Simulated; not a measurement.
# Pu2SO2, a composed functional: a self-consistent calculation at fixed positions

Program: an electronic-structure code (development build), plane waves with its own PAW datasets. The cell matches entry 2310990 of the Crystallography Open Database, at 1.002 times its volume per atom.

## Input

Lengths are in Å, energies in eV and positions fractional. Keys for the starting density, mixing and convergence are left out.

```yaml
crystal:
  lattice:
    - [1.965101, 3.403653, 0.0]
    - [-1.965101, 3.403653, 0.0]
    - [0.0, 0.0, 6.794535]
  atoms:
    - { symbol: Pu, position: [0.3333, 0.3334, 0.29] }
    - { symbol: Pu, position: [0.6667, 0.6666, 0.71] }
    - { symbol: S, position: [0.0, 0.0, 0.0] }
    - { symbol: O, position: [0.3333, 0.3334, 0.64] }
    - { symbol: O, position: [0.6667, 0.6666, 0.36] }
kpoints:
  mp_grid: { grid: [5, 5, 3], shift: [0.0, 0.0, 0.0] }
magnetization:
  spin_polarized: false
scf:
  occupations: { method: tetrahedron }
  lower_state_search: "off"
hamiltonian:
  pseudopotentials: { kind: paw }
  xc: { exchange: { b88: 0.59, rpbe: 0.41 }, correlation: lyp }
basis:
  ecutwfc: 420
```

## Result

- Free energy: -32232.9278 eV per cell, -6446.5856 eV per atom (its zero depends on the PAW datasets)
- Valence electrons: 50
- k-points at the start of the run: 24
- Spin: not polarised

Electrons near each atom are the smooth valence density's integral over a sphere (radii in Å: Pu 1.40, S 1.32, O 0.95). The spheres may overlap, only waves up to 11 Å⁻¹ are summed, and the values aren't ionic charges.

| Atom | Electrons |
|---|---|
| Pu 1 | 13.25 |
| Pu 2 | 13.25 |
| S 3 | 5.37 |
| O 4 | 5.72 |
| O 5 | 5.72 |

Long-wave Fourier components of the smooth valence density, as the integral over the cell of the density times exp(-iG·r), in electrons:

| h k l | d, Å | Re | Im |
|---|---|---|---|
| 0 0 1 | 6.795 | -8.74 | 0.00 |
| 0 1 0 | 3.404 | -10.2 | 0.00 |
| 1 0 0 | 3.404 | -10.2 | 0.00 |
| 1 1 0 | 3.404 | -10.2 | 0.00 |
| 0 0 2 | 3.397 | -13.6 | 0.00 |
| 0 1 1 | 3.043 | 0.95 | 0.00 |
| 0 1 -1 | 3.043 | 14.2 | 0.00 |
| 1 0 1 | 3.043 | 0.94 | 0.00 |
| 1 0 -1 | 3.043 | 14.2 | 0.00 |
| 1 1 1 | 3.043 | 14.2 | 0.00 |
| 1 1 -1 | 3.043 | 0.94 | 0.00 |
| 0 1 2 | 2.405 | 4.91 | 0.00 |
| 0 1 -2 | 2.405 | 8.89 | 0.00 |
| 1 0 2 | 2.405 | 4.91 | 0.00 |

This state isn't known to be the ground state.
